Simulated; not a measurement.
# Pt14Ge21, a composed functional: a self-consistent calculation at fixed positions

Program: an electronic-structure code (development build), plane waves with its own PAW datasets. The cell is a slab in vacuum. It was generated, and needn't be a real material.

## Input

Lengths are in Å, energies in eV and positions fractional. Keys for the starting density, mixing and convergence are left out.

```yaml
crystal:
  lattice:
    - [6.727335, 0.0, 0.0]
    - [1.355081, -3.977463, 0.0]
    - [0.0, 0.0, 36.9555574]
  atoms:
    - { symbol: Pt, position: [0.908666, 0.389299, 0.28701859] }
    - { symbol: Pt, position: [0.52476, 0.055821, 0.35754115] }
    - { symbol: Pt, position: [0.277803, 0.710871, 0.44643511] }
    - { symbol: Pt, position: [0.948074, 0.377022, 0.52189774] }
    - { symbol: Pt, position: [0.64579, 0.047047, 0.596075] }
    - { symbol: Pt, position: [0.279361, 0.775494, 0.68333458] }
    - { symbol: Pt, position: [0.985176, 0.388394, 0.769994] }
    - { symbol: Pt, position: [0.557008, 0.0221, 0.2796811] }
    - { symbol: Pt, position: [0.29546, 0.76565, 0.37030333] }
    - { symbol: Pt, position: [0.945574, 0.42444, 0.44302191] }
    - { symbol: Pt, position: [0.64649, 0.140068, 0.53233952] }
    - { symbol: Pt, position: [0.311312, 0.813157, 0.60996207] }
    - { symbol: Pt, position: [0.958274, 0.447891, 0.6985696] }
    - { symbol: Pt, position: [0.649666, 0.079307, 0.76961449] }
    - { symbol: Ge, position: [0.894354, 0.825639, 0.230006] }
    - { symbol: Ge, position: [0.570808, 0.583159, 0.3275485] }
    - { symbol: Ge, position: [0.252946, 0.309267, 0.40701405] }
    - { symbol: Ge, position: [0.910838, 0.890032, 0.48146331] }
    - { symbol: Ge, position: [0.625662, 0.559284, 0.55630973] }
    - { symbol: Ge, position: [0.263348, 0.343871, 0.65469068] }
    - { symbol: Ge, position: [0.01087, 0.004682, 0.73192409] }
    - { symbol: Ge, position: [0.597446, 0.594654, 0.23768048] }
    - { symbol: Ge, position: [0.243256, 0.272757, 0.32004091] }
    - { symbol: Ge, position: [0.927772, 0.915797, 0.4088755] }
    - { symbol: Ge, position: [0.590964, 0.597207, 0.48171284] }
    - { symbol: Ge, position: [0.322693, 0.197574, 0.57130806] }
    - { symbol: Ge, position: [0.970688, 0.880522, 0.63476993] }
    - { symbol: Ge, position: [0.674071, 0.635731, 0.73125092] }
    - { symbol: Ge, position: [0.275176, 0.187726, 0.23732985] }
    - { symbol: Ge, position: [0.89906, 0.871832, 0.32234927] }
    - { symbol: Ge, position: [0.6144, 0.574078, 0.40529702] }
    - { symbol: Ge, position: [0.294904, 0.169114, 0.483543] }
    - { symbol: Ge, position: [0.015584, 0.93994, 0.56177213] }
    - { symbol: Ge, position: [0.670045, 0.561646, 0.65403998] }
    - { symbol: Ge, position: [0.307249, 0.257973, 0.73412334] }
kpoints:
  mp_grid: { grid: [3, 5, 1], shift: [0.5, 0.0, 0.0] }
magnetization:
  spin_polarized: false
scf:
  occupations: { method: methfessel_paxton, width: 0.0588 }
  lower_state_search: "off"
hamiltonian:
  pseudopotentials: { kind: paw }
  xc: { exchange: { b88: 0.53, slater: 0.47 }, correlation: pbe }
efield:
  axis: 3
  dipole_correction: true
basis:
  ecutwfc: 420
```

## Result

- Free energy: -262351.5338 eV per cell, -7495.7581 eV per atom (its zero depends on the PAW datasets)
- Energy extrapolated to zero smearing: -262351.5320 eV per cell
- Valence electrons: 546
- k-points at the start of the run: 8
- Spin: not polarised

Electrons near each atom are the smooth valence density's integral over a sphere (radii in Å: Pt 1.40, Ge 1.40). The spheres may overlap, only waves up to 11 Å⁻¹ are summed, and the values aren't ionic charges.

| Atom | Electrons |
|---|---|
| Pt 1 | 17.19 |
| Pt 2 | 17.78 |
| Pt 3 | 17.53 |
| Pt 4 | 17.44 |
| Pt 5 | 17.50 |
| Pt 6 | 17.44 |
| Pt 7 | 17.31 |
| Pt 8 | 17.33 |
| Pt 9 | 17.63 |
| Pt 10 | 17.54 |
| Pt 11 | 18.05 |
| Pt 12 | 17.43 |
| Pt 13 | 17.71 |
| Pt 14 | 16.97 |
| Ge 15 | 12.65 |
| Ge 16 | 13.69 |
| Ge 17 | 13.66 |
| Ge 18 | 13.39 |
| Ge 19 | 14.46 |
| Ge 20 | 13.67 |
| Ge 21 | 14.10 |
| Ge 22 | 13.07 |
| Ge 23 | 13.30 |
| Ge 24 | 13.22 |
| Ge 25 | 13.23 |
| Ge 26 | 13.71 |
| Ge 27 | 13.15 |
| Ge 28 | 13.57 |
| Ge 29 | 12.76 |
| Ge 30 | 13.04 |
| Ge 31 | 13.13 |
| Ge 32 | 13.17 |
| Ge 33 | 13.30 |
| Ge 34 | 12.85 |
| Ge 35 | 13.12 |

Long-wave Fourier components of the smooth valence density, as its integral over the cell times exp(-iG·r), in electrons:

| h k l | d, Å | Re | Im |
|---|---|---|---|
| 0 0 1 | 36.956 | -296 | 6.68 |
| 0 0 2 | 18.478 | -59.6 | 5.71 |
| 0 0 3 | 12.319 | 65.6 | -13.1 |
| 0 0 4 | 9.239 | 64.4 | -1.73 |
| 0 0 5 | 7.391 | -19.1 | 12.8 |
| 1 0 0 | 6.368 | 0.05 | 10.8 |
| 1 0 1 | 6.275 | 8.88 | 35.3 |
| 1 0 -1 | 6.275 | 2.05 | -23.5 |
| 0 0 6 | 6.159 | -55.4 | -0.82 |
| 1 0 2 | 6.020 | -3.16 | -16.4 |
| 1 0 -2 | 6.020 | -3.12 | -1.09 |
| 1 0 3 | 5.657 | -42.5 | -64.0 |
| 1 0 -3 | 5.657 | 3.57 | -1.45 |
| 0 0 7 | 5.279 | 6.71 | -13.7 |

This state isn't known to be the ground state.
